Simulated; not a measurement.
# Gd3Rh3Ge3, PBE: a self-consistent calculation at fixed positions

Program: an electronic-structure code (development build), plane waves with its own PAW datasets. The cell is a known structure type with other elements put in, then strained and with its atoms displaced. It was generated, and needn't be a real material.

## Input

Lengths are in Å, energies in eV and positions fractional. Keys for the starting density, mixing and convergence are left out.

```yaml
crystal:
  lattice:
    - [6.943595, -0.169667, 0.247104]
    - [-3.618733, 6.138967, -0.012782]
    - [0.146016, 0.075581, 4.253382]
  atoms:
    - { symbol: Gd, position: [0.406675, 0.977257, 0.013438] }
    - { symbol: Gd, position: [0.594895, 0.589189, 0.015118] }
    - { symbol: Gd, position: [0.980566, 0.419239, 0.984982] }
    - { symbol: Rh, position: [0.758689, 0.993642, 0.486493] }
    - { symbol: Rh, position: [0.257964, 0.259758, 0.515101] }
    - { symbol: Rh, position: [0.016054, 0.732448, 0.516061] }
    - { symbol: Ge, position: [0.672411, 0.348331, 0.452154] }
    - { symbol: Ge, position: [0.336526, 0.683225, 0.494829] }
    - { symbol: Ge, position: [0.98182, 0.979585, 0.989606] }
kpoints:
  mp_grid: { grid: [3, 3, 4], shift: [0.5, 0.0, 0.0] }
magnetization:
  spin_polarized: false
scf:
  occupations: { method: fermi_dirac, width: 0.0172 }
  lower_state_search: "off"
hamiltonian:
  pseudopotentials: { kind: paw }
  xc: pbe
basis:
  ecutwfc: 420
```

## Result

- Free energy: -60074.1274 eV per cell, -6674.9030 eV per atom (its zero depends on the PAW datasets)
- Energy extrapolated to zero smearing: -60074.1061 eV per cell
- Valence electrons: 147
- k-points at the start of the run: 19
- Spin: not polarised

Electrons near each atom are the smooth valence density's integral over a sphere (radii in Å: Gd 1.40, Rh 1.40, Ge 1.40). The spheres may overlap, only waves up to 11 Å⁻¹ are summed, and the values aren't ionic charges.

| Atom | Electrons |
|---|---|
| Gd 1 | 15.92 |
| Gd 2 | 15.95 |
| Gd 3 | 15.97 |
| Rh 4 | 16.17 |
| Rh 5 | 16.09 |
| Rh 6 | 16.30 |
| Ge 7 | 13.20 |
| Ge 8 | 13.26 |
| Ge 9 | 13.02 |

Long-wave Fourier components of the smooth valence density, as its integral over the cell times exp(-iG·r), in electrons:

| h k l | d, Å | Re | Im |
|---|---|---|---|
| 1 -1 0 | 6.144 | 0.27 | -2.03 |
| 0 1 0 | 6.045 | 1.23 | 6.28 |
| 1 0 0 | 5.882 | 4.83 | 2.24 |
| 0 0 1 | 4.243 | -11.1 | -2.71 |
| 1 0 1 | 3.578 | 5.39 | 10.5 |
| 1 -1 1 | 3.565 | -0.66 | 0.58 |
| 1 -2 0 | 3.562 | 6.30 | 11.3 |
| 0 1 1 | 3.538 | 0.87 | 2.16 |
| 2 -1 0 | 3.462 | 0.49 | 0.48 |
| 1 -1 -1 | 3.422 | 1.89 | -3.07 |
| 0 1 -1 | 3.412 | 3.09 | 1.33 |
| 1 1 0 | 3.409 | 5.51 | -0.42 |
| 1 0 -1 | 3.319 | -3.62 | -2.17 |
| 2 -2 0 | 3.072 | 15.9 | 5.31 |

This state isn't known to be the ground state.
